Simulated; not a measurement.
# SbNaF6, PBE: a self-consistent calculation at fixed positions

Program: an electronic-structure code (development build), plane waves with its own PAW datasets. The cell is strained, with displaced atoms. It was generated, and needn't be a real material.

## Input

Lengths are in Å, energies in eV and positions fractional. Keys for the starting density, mixing and convergence are left out.

```yaml
crystal:
  lattice:
    - [-0.029258, 4.10355, 4.082658]
    - [3.97971, 0.052187, 4.001213]
    - [4.053779, 4.096174, -0.021882]
  atoms:
    - { symbol: Sb, position: [0.055045, 0.980155, 0.977735] }
    - { symbol: Na, position: [0.530955, 0.460208, 0.538124] }
    - { symbol: F, position: [0.816317, 0.230199, 0.231238] }
    - { symbol: F, position: [0.282581, 0.746545, 0.171382] }
    - { symbol: F, position: [0.264629, 0.7343, 0.782013] }
    - { symbol: F, position: [0.768964, 0.244184, 0.727154] }
    - { symbol: F, position: [0.25196, 0.215022, 0.755779] }
    - { symbol: F, position: [0.790362, 0.770287, 0.244549] }
kpoints:
  mp_grid: { grid: [4, 4, 4], shift: [0.0, 0.0, 0.5] }
magnetization:
  spin_polarized: false
scf:
  occupations: { method: fermi_dirac }
  lower_state_search: "off"
hamiltonian:
  pseudopotentials: { kind: paw }
  xc: pbe
basis:
  ecutwfc: 420
```

## Result

- Free energy: -12821.6959 eV per cell, -1602.7120 eV per atom (its zero depends on the PAW datasets)
- Energy extrapolated to zero smearing: -12821.6959 eV per cell
- Valence electrons: 66
- k-points at the start of the run: 32
- Spin: not polarised

Electrons near each atom are the smooth valence density's integral over a sphere (radii in Å: Sb 1.40, Na 1.40, F 0.96). The spheres may overlap, only waves up to 11 Å⁻¹ are summed, and the values aren't ionic charges.

| Atom | Electrons |
|---|---|
| Sb 1 | 14.90 |
| Na 2 | 9.19 |
| F 3 | 6.69 |
| F 4 | 6.87 |
| F 5 | 6.83 |
| F 6 | 6.71 |
| F 7 | 6.84 |
| F 8 | 6.71 |

Long-wave Fourier components of the smooth valence density, as its integral over the cell times exp(-iG·r), in electrons:

| h k l | d, Å | Re | Im |
|---|---|---|---|
| 1 0 0 | 4.725 | 6.09 | -2.78 |
| 0 0 1 | 4.714 | 8.30 | 3.94 |
| 1 1 1 | 4.679 | 8.60 | 0.53 |
| 0 1 0 | 4.599 | 6.11 | -0.45 |
| 1 0 1 | 4.073 | 28.8 | -12.4 |
| 1 1 0 | 4.051 | 30.1 | -4.21 |
| 0 1 1 | 4.030 | 28.8 | 6.63 |
| 1 0 -1 | 2.895 | 2.82 | -4.93 |
| 2 1 1 | 2.894 | 2.90 | -8.53 |
| 1 1 2 | 2.881 | 5.46 | -5.74 |
| 0 1 -1 | 2.851 | 4.03 | 7.09 |
| 1 -1 0 | 2.849 | 3.44 | -2.71 |
| 1 2 1 | 2.821 | 4.87 | 4.21 |
| 2 1 0 | 2.468 | -1.77 | -3.23 |

This state isn't known to be the ground state.
